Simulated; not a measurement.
# Te6Rb2Sc2Ag2, a composed functional: a self-consistent calculation at fixed positions

Program: an electronic-structure code (development build), plane waves with its own PAW datasets. The cell is a known structure type with other elements put in, then strained and with its atoms displaced. It was generated, and needn't be a real material.

## Input

Lengths are in Å, energies in eV and positions fractional. Keys for the starting density, mixing and convergence are left out.

```yaml
crystal:
  lattice:
    - [8.826467, -0.01937, 0.021293]
    - [-0.009078, 4.106536, 0.00082]
    - [-3.881011, 0.010537, 9.815182]
  atoms:
    - { symbol: Te, position: [0.060472, 0.77821, 0.846298] }
    - { symbol: Te, position: [0.879116, 0.326295, 0.147535] }
    - { symbol: Rb, position: [0.751579, 0.256222, 0.722971] }
    - { symbol: Rb, position: [0.23604, 0.642753, 0.288792] }
    - { symbol: Te, position: [0.45573, 0.204784, 0.107256] }
    - { symbol: Te, position: [0.542514, 0.765834, 0.882888] }
    - { symbol: Sc, position: [0.730758, 0.835363, 0.170978] }
    - { symbol: Sc, position: [0.283343, 0.14999, 0.822411] }
    - { symbol: Te, position: [0.68767, 0.781664, 0.420516] }
    - { symbol: Te, position: [0.27717, 0.334339, 0.559864] }
    - { symbol: Ag, position: [0.112294, 0.741872, 0.62401] }
    - { symbol: Ag, position: [0.891698, 0.211018, 0.385497] }
kpoints:
  mp_grid: { grid: [3, 5, 2], shift: [0.5, 0.0, 0.0] }
magnetization:
  spin_polarized: false
scf:
  occupations: { method: fermi_dirac, width: 0.0112 }
  lower_state_search: "off"
hamiltonian:
  pseudopotentials: { kind: paw }
  xc: { exchange: r2scan, correlation: pbesol }
basis:
  ecutwfc: 500
```

## Result

- Free energy: -68115.8805 eV per cell, -5676.3234 eV per atom (its zero depends on the PAW datasets)
- Energy extrapolated to zero smearing: -68115.8794 eV per cell
- Valence electrons: 174
- k-points at the start of the run: 16
- Spin: not polarised

Electrons near each atom are the smooth valence density's integral over a sphere (radii in Å: Te 1.40, Rb 1.40, Sc 1.40, Ag 1.40). The spheres may overlap, only waves up to 11 Å⁻¹ are summed, and the values aren't ionic charges.

| Atom | Electrons |
|---|---|
| Te 1 | 14.34 |
| Te 2 | 14.54 |
| Rb 3 | 7.51 |
| Rb 4 | 7.52 |
| Te 5 | 14.18 |
| Te 6 | 14.23 |
| Sc 7 | 9.94 |
| Sc 8 | 9.69 |
| Te 9 | 14.19 |
| Te 10 | 14.28 |
| Ag 11 | 18.29 |
| Ag 12 | 18.21 |

Long-wave Fourier components of the smooth valence density, as its integral over the cell times exp(-iG·r), in electrons:

| h k l | d, Å | Re | Im |
|---|---|---|---|
| 0 0 1 | 9.825 | -7.18 | 0.49 |
| 1 0 0 | 8.216 | 12.8 | 3.52 |
| 1 0 -1 | 7.876 | -58.6 | 2.17 |
| 1 0 1 | 5.405 | 14.2 | 7.07 |
| 1 0 -2 | 5.120 | 1.80 | -2.03 |
| 0 0 2 | 4.912 | -7.04 | 2.28 |
| 2 0 -1 | 4.406 | -3.25 | -0.05 |
| 2 0 0 | 4.108 | -10.7 | -0.20 |
| 0 1 0 | 4.106 | 5.30 | 2.56 |
| 2 0 -2 | 3.938 | -1.03 | -8.59 |
| 0 1 1 | 3.789 | -14.5 | 2.37 |
| 0 1 -1 | 3.788 | 28.8 | -2.12 |
| 1 -1 0 | 3.679 | -6.13 | 7.03 |
| 1 1 0 | 3.667 | -4.45 | 8.83 |

This state isn't known to be the ground state.
